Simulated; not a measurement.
# RbZn4Cr3, r2SCAN: a self-consistent calculation at fixed positions

Program: an electronic-structure code (development build), plane waves with its own PAW datasets. The cell is disordered. It was generated, and needn't be a real material.

## Input

Lengths are in Å, energies in eV and positions fractional. Keys for the starting density, mixing and convergence are left out.

```yaml
crystal:
  lattice:
    - [5.746722, 0.213627, -1.470164]
    - [0.702519, 5.755105, -0.751656]
    - [-0.678953, 0.311577, 4.897323]
  atoms:
    - { symbol: Rb, position: [0.865495, 0.518217, 0.528518] }
    - { symbol: Zn, position: [0.745673, 0.013083, 0.22956] }
    - { symbol: Zn, position: [0.094513, 0.701114, 0.148583] }
    - { symbol: Zn, position: [0.354056, 0.283543, 0.974436] }
    - { symbol: Zn, position: [0.987307, 0.221919, 0.057183] }
    - { symbol: Cr, position: [0.516837, 0.630208, 0.881047] }
    - { symbol: Cr, position: [0.125711, 0.958051, 0.696797] }
    - { symbol: Cr, position: [0.455337, 0.170414, 0.49936] }
kpoints:
  mp_grid: { grid: [4, 3, 4], shift: [0.5, 0.5, 0.0] }
magnetization:
  spin_polarized: false
scf:
  occupations: { method: fermi_dirac }
  lower_state_search: "off"
hamiltonian:
  pseudopotentials: { kind: paw }
  xc: r2scan
basis:
  ecutwfc: 500
```

## Result

- Free energy: -26717.1332 eV per cell, -3339.6417 eV per atom (its zero depends on the PAW datasets)
- Energy extrapolated to zero smearing: -26716.9427 eV per cell
- Valence electrons: 99
- k-points at the start of the run: 24
- Spin: not polarised

Electrons near each atom are the smooth valence density's integral over a sphere (radii in Å: Rb 1.40, Zn 1.40, Cr 1.40). The spheres may overlap, only waves up to 11 Å⁻¹ are summed, and the values aren't ionic charges.

| Atom | Electrons |
|---|---|
| Rb 1 | 7.63 |
| Zn 2 | 11.43 |
| Zn 3 | 11.08 |
| Zn 4 | 11.56 |
| Zn 5 | 11.35 |
| Cr 6 | 12.90 |
| Cr 7 | 13.09 |
| Cr 8 | 12.90 |

Long-wave Fourier components of the smooth valence density, as its integral over the cell times exp(-iG·r), in electrons:

| h k l | d, Å | Re | Im |
|---|---|---|---|
| 0 1 0 | 5.746 | 9.57 | -9.54 |
| 1 0 0 | 5.426 | 1.86 | -8.66 |
| 0 0 1 | 4.591 | 13.8 | -0.21 |
| 1 0 -1 | 4.390 | -8.75 | 3.37 |
| 1 1 0 | 4.318 | 3.70 | 6.82 |
| 1 1 -1 | 3.767 | -12.9 | -11.3 |
| 1 -1 0 | 3.655 | 8.82 | -7.92 |
| 0 1 -1 | 3.612 | -6.15 | 5.00 |
| 0 1 1 | 3.563 | -12.6 | -3.12 |
| 1 -1 -1 | 3.264 | 0.70 | 6.46 |
| 1 0 1 | 3.002 | 15.2 | -14.1 |
| 0 2 0 | 2.873 | -7.73 | -18.5 |
| 2 0 -1 | 2.837 | 3.96 | -10.6 |
| 1 1 1 | 2.756 | 28.3 | 3.46 |

This state isn't known to be the ground state.
